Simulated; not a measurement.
# O, PBE: a self-consistent calculation at fixed positions

Program: an electronic-structure code (development build), plane waves with its own PAW datasets. The system is an isolated atom, molecule or cluster in a periodic box.

## Input

Lengths are in Å, energies in eV and positions fractional. Keys for the starting density, mixing and convergence are left out.

```yaml
crystal:
  lattice:
    - [11.417947, 0.0, 0.0]
    - [0.0, 10.796232, 0.0]
    - [0.0, 0.0, 9.104095]
  atoms:
    - { symbol: O, position: [0.319914, 0.193738, 0.135576] }
kpoints:
  mp_grid: { grid: [1, 1, 1], shift: [0.0, 0.0, 0.0] }
magnetization:
  spin_polarized: false
scf:
  occupations: { method: cold, width: 0.0189 }
  lower_state_search: "off"
hamiltonian:
  pseudopotentials: { kind: paw }
  xc: pbe
basis:
  ecutwfc: 420
```

## Result

- Free energy: -559.9713 eV per cell, -559.9713 eV per atom (its zero depends on the PAW datasets)
- Energy extrapolated to zero smearing: -559.9667 eV per cell
- Valence electrons: 6
- k-points at the start of the run: 1
- Spin: not polarised

Electrons near each atom are the smooth valence density's integral over a sphere (radii in Å: O 0.95). The spheres may overlap, only waves up to 11 Å⁻¹ are summed, and the values aren't ionic charges.

| Atom | Electrons |
|---|---|
| O 1 | 5.00 |

Long-wave Fourier components of the smooth valence density, as its integral over the cell times exp(-iG·r), in electrons:

| h k l | d, Å | Re | Im |
|---|---|---|---|
| 1 0 0 | 11.418 | -2.48 | -5.28 |
| 0 1 0 | 10.796 | 2.01 | -5.46 |
| 0 0 1 | 9.104 | 3.79 | -4.33 |
| 1 1 0 | 7.845 | -5.64 | 0.48 |
| 1 -1 0 | 7.845 | 3.98 | -4.04 |
| 1 0 1 | 7.118 | -5.38 | -1.55 |
| 1 0 -1 | 7.118 | 2.24 | -5.13 |
| 0 1 1 | 6.960 | -2.67 | -4.90 |
| 0 1 -1 | 6.960 | 5.21 | -1.99 |
| 1 1 1 | 5.943 | -3.21 | 4.38 |
| 1 1 -1 | 5.943 | -3.92 | -3.77 |
| 1 -1 1 | 5.943 | -0.40 | -5.42 |
| 1 -1 -1 | 5.943 | 5.43 | 0.32 |
| 2 0 0 | 5.709 | -3.44 | 4.15 |

This state isn't known to be the ground state.
